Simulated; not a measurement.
# Rb2O10Be2C2, a composed functional: a self-consistent calculation at fixed positions

Program: an electronic-structure code (development build), plane waves with its own PAW datasets. The cell is a known structure type with other elements put in, at an estimated volume. It was generated, and needn't be a real material.

## Input

Lengths are in Å, energies in eV and positions fractional. Keys for the starting density, mixing and convergence are left out.

```yaml
crystal:
  lattice:
    - [2.41364, 4.180546, 0.0]
    - [-2.41364, 4.180546, 0.0]
    - [0.0, 0.0, 9.861981]
  atoms:
    - { symbol: Rb, position: [0.0, 0.0, 0.0] }
    - { symbol: Rb, position: [0.0, 0.0, 0.5] }
    - { symbol: O, position: [0.3333, 0.3334, 0.435] }
    - { symbol: O, position: [0.6666, 0.6667, 0.935] }
    - { symbol: O, position: [0.3333, 0.3334, 0.065] }
    - { symbol: O, position: [0.6667, 0.6667, 0.565] }
    - { symbol: Be, position: [0.3333, 0.3334, 0.25] }
    - { symbol: Be, position: [0.6666, 0.6667, 0.75] }
    - { symbol: O, position: [0.811, 0.811, 0.25] }
    - { symbol: O, position: [0.189, 0.622, 0.75] }
    - { symbol: O, position: [0.378, 0.811, 0.25] }
    - { symbol: O, position: [0.189, 0.189, 0.75] }
    - { symbol: O, position: [0.811, 0.378, 0.25] }
    - { symbol: O, position: [0.622, 0.189, 0.75] }
    - { symbol: C, position: [0.6667, 0.6666, 0.25] }
    - { symbol: C, position: [0.3334, 0.3333, 0.75] }
kpoints:
  mp_grid: { grid: [4, 4, 2], shift: [0.0, 0.0, 0.5] }
magnetization:
  spin_polarized: false
scf:
  occupations: { method: fermi_dirac }
  lower_state_search: "off"
hamiltonian:
  pseudopotentials: { kind: paw }
  xc: { exchange: rpw86, correlation: lda }
basis:
  ecutwfc: 420
```

## Result

- Free energy: -13205.0236 eV per cell, -825.3140 eV per atom (its zero depends on the PAW datasets)
- Energy extrapolated to zero smearing: -13204.6973 eV per cell
- Valence electrons: 90
- k-points at the start of the run: 16
- Spin: not polarised

Electrons near each atom are the smooth valence density's integral over a sphere (radii in Å: Rb 1.40, O 0.95, Be 1.31, C 1.06). The spheres may overlap, only waves up to 11 Å⁻¹ are summed, and the values aren't ionic charges.

| Atom | Electrons |
|---|---|
| Rb 1 | 7.51 |
| Rb 2 | 7.51 |
| O 3 | 5.37 |
| O 4 | 5.37 |
| O 5 | 5.37 |
| O 6 | 5.37 |
| Be 7 | 1.76 |
| Be 8 | 1.76 |
| O 9 | 6.02 |
| O 10 | 6.02 |
| O 11 | 6.02 |
| O 12 | 6.02 |
| O 13 | 6.02 |
| O 14 | 6.02 |
| C 15 | 7.02 |
| C 16 | 7.02 |

Long-wave Fourier components of the smooth valence density, as its integral over the cell times exp(-iG·r), in electrons:

| h k l | d, Å | Re | Im |
|---|---|---|---|
| 0 0 2 | 4.931 | -12.4 | 0.00 |
| 0 1 0 | 4.181 | -1.78 | 0.00 |
| 1 0 0 | 4.181 | -1.78 | 0.00 |
| 1 1 0 | 4.181 | -1.78 | 0.00 |
| 0 1 1 | 3.849 | 7.95 | 0.00 |
| 0 1 -1 | 3.849 | -7.95 | 0.00 |
| 1 0 1 | 3.849 | 7.95 | 0.00 |
| 1 0 -1 | 3.849 | -7.95 | 0.00 |
| 1 1 1 | 3.849 | -7.95 | 0.00 |
| 1 1 -1 | 3.849 | 7.95 | 0.00 |
| 0 1 2 | 3.189 | 5.02 | 0.00 |
| 0 1 -2 | 3.189 | 5.02 | 0.00 |
| 1 0 2 | 3.189 | 5.02 | 0.00 |
| 1 0 -2 | 3.189 | 5.02 | 0.00 |

This state isn't known to be the ground state.
